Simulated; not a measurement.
# Co4LaCd, r2SCAN: a self-consistent calculation at fixed positions

Program: an electronic-structure code (development build), plane waves with its own PAW datasets. The cell is a known structure type with other elements put in, then strained and with its atoms displaced. It was generated, and needn't be a real material.

## Input

Lengths are in Å, energies in eV and positions fractional. Keys for the starting density, mixing and convergence are left out.

```yaml
crystal:
  lattice:
    - [-0.050533, 3.651017, 3.79827]
    - [3.60669, 0.054613, 3.693125]
    - [3.589075, 3.528257, 0.072228]
  atoms:
    - { symbol: Co, position: [0.645387, 0.589695, 0.607661] }
    - { symbol: Co, position: [0.106838, 0.588608, 0.6412] }
    - { symbol: Co, position: [0.578028, 0.634206, 0.117423] }
    - { symbol: Co, position: [0.61401, 0.151304, 0.611507] }
    - { symbol: La, position: [0.234726, 0.246524, 0.254231] }
    - { symbol: Cd, position: [0.007809, 0.981467, 0.038949] }
kpoints:
  mp_grid: { grid: [4, 4, 5], shift: [0.5, 0.5, 0.0] }
magnetization:
  spin_polarized: false
scf:
  occupations: { method: fermi_dirac }
  lower_state_search: "off"
hamiltonian:
  pseudopotentials: { kind: paw }
  xc: r2scan
basis:
  ecutwfc: 500
```

## Result

- Free energy: -35056.4364 eV per cell, -5842.7394 eV per atom (its zero depends on the PAW datasets)
- Energy extrapolated to zero smearing: -35056.2552 eV per cell
- Valence electrons: 99
- k-points at the start of the run: 40
- Spin: not polarised

Electrons near each atom are the smooth valence density's integral over a sphere (radii in Å: Co 1.39, La 1.40, Cd 1.40). The spheres may overlap, only waves up to 11 Å⁻¹ are summed, and the values aren't ionic charges.

| Atom | Electrons |
|---|---|
| Co 1 | 16.68 |
| Co 2 | 16.66 |
| Co 3 | 16.71 |
| Co 4 | 16.69 |
| La 5 | 8.40 |
| Cd 6 | 18.88 |

Long-wave Fourier components of the smooth valence density, as its integral over the cell times exp(-iG·r), in electrons:

| h k l | d, Å | Re | Im |
|---|---|---|---|
| 1 0 0 | 4.299 | -4.51 | 11.6 |
| 1 1 1 | 4.219 | -1.57 | -19.6 |
| 0 1 0 | 4.137 | -9.63 | 9.95 |
| 0 0 1 | 4.108 | -5.34 | 9.66 |
| 1 1 0 | 3.706 | 11.0 | -0.04 |
| 0 1 1 | 3.623 | 17.1 | -1.10 |
| 1 0 1 | 3.559 | 6.15 | -5.30 |
| 2 1 1 | 2.632 | 13.7 | -0.04 |
| 1 0 -1 | 2.601 | 15.1 | -5.55 |
| 1 2 1 | 2.580 | 14.5 | 4.72 |
| 1 -1 0 | 2.563 | 13.6 | -3.11 |
| 1 1 2 | 2.515 | 14.5 | -9.43 |
| 0 1 -1 | 2.507 | 13.4 | 13.3 |
| 2 1 0 | 2.262 | 16.2 | 22.4 |

This state isn't known to be the ground state.
